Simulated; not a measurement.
# Ag2S4Ta2, r2SCAN: a self-consistent calculation at fixed positions

Program: an electronic-structure code (development build), plane waves with its own PAW datasets. The cell is a known structure type with other elements put in, then strained and with its atoms displaced. It was generated, and needn't be a real material.

## Input

Lengths are in Å, energies in eV and positions fractional. Keys for the starting density, mixing and convergence are left out.

```yaml
crystal:
  lattice:
    - [-0.044257, 5.516144, -0.009926]
    - [5.459468, -0.044257, -0.056687]
    - [2.762055, 2.745477, -5.269604]
  atoms:
    - { symbol: Ag, position: [0.009262, 0.001283, 0.990098] }
    - { symbol: Ag, position: [0.721574, 0.25282, 0.526852] }
    - { symbol: S, position: [0.366482, 0.366927, 0.753575] }
    - { symbol: S, position: [0.620206, 0.115869, 0.252281] }
    - { symbol: S, position: [0.884385, 0.884025, 0.734823] }
    - { symbol: S, position: [0.109542, 0.637846, 0.266792] }
    - { symbol: Ta, position: [0.501238, 0.481616, 0.009438] }
    - { symbol: Ta, position: [0.25711, 0.752554, 0.499376] }
kpoints:
  mp_grid: { grid: [4, 4, 4], shift: [0.0, 0.0, 0.0] }
magnetization:
  spin_polarized: false
scf:
  occupations: { method: tetrahedron }
  lower_state_search: "off"
hamiltonian:
  pseudopotentials: { kind: paw }
  xc: r2scan
basis:
  ecutwfc: 500
```

## Result

- Free energy: -38720.6938 eV per cell, -4840.0867 eV per atom (its zero depends on the PAW datasets)
- Valence electrons: 88
- k-points at the start of the run: 36
- Spin: not polarised

Electrons near each atom are the smooth valence density's integral over a sphere (radii in Å: Ag 1.40, S 1.32, Ta 1.40). The spheres may overlap, only waves up to 11 Å⁻¹ are summed, and the values aren't ionic charges.

| Atom | Electrons |
|---|---|
| Ag 1 | 18.48 |
| Ag 2 | 18.46 |
| S 3 | 5.94 |
| S 4 | 5.85 |
| S 5 | 5.74 |
| S 6 | 5.72 |
| Ta 7 | 11.29 |
| Ta 8 | 11.57 |

Long-wave Fourier components of the smooth valence density, as its integral over the cell times exp(-iG·r), in electrons:

| h k l | d, Å | Re | Im |
|---|---|---|---|
| 0 0 1 | 5.235 | -0.72 | 3.12 |
| 1 0 1 | 4.888 | 6.77 | -5.52 |
| 0 1 1 | 4.882 | 9.79 | 5.52 |
| 1 0 0 | 4.872 | 3.56 | 5.05 |
| 0 1 0 | 4.799 | 7.01 | -7.44 |
| 1 -1 0 | 3.911 | 0.22 | -4.99 |
| 1 1 1 | 3.849 | -0.05 | 0.64 |
| 1 -1 -1 | 3.152 | 39.6 | -8.84 |
| 1 1 2 | 3.127 | 39.4 | -13.2 |
| 1 -1 1 | 3.115 | 39.1 | 10.4 |
| 1 1 0 | 3.075 | 38.6 | 12.5 |
| 0 1 2 | 2.969 | 1.21 | -4.49 |
| 1 0 2 | 2.954 | 8.34 | 7.50 |
| 1 0 -1 | 2.944 | 9.79 | -7.29 |

This state isn't known to be the ground state.
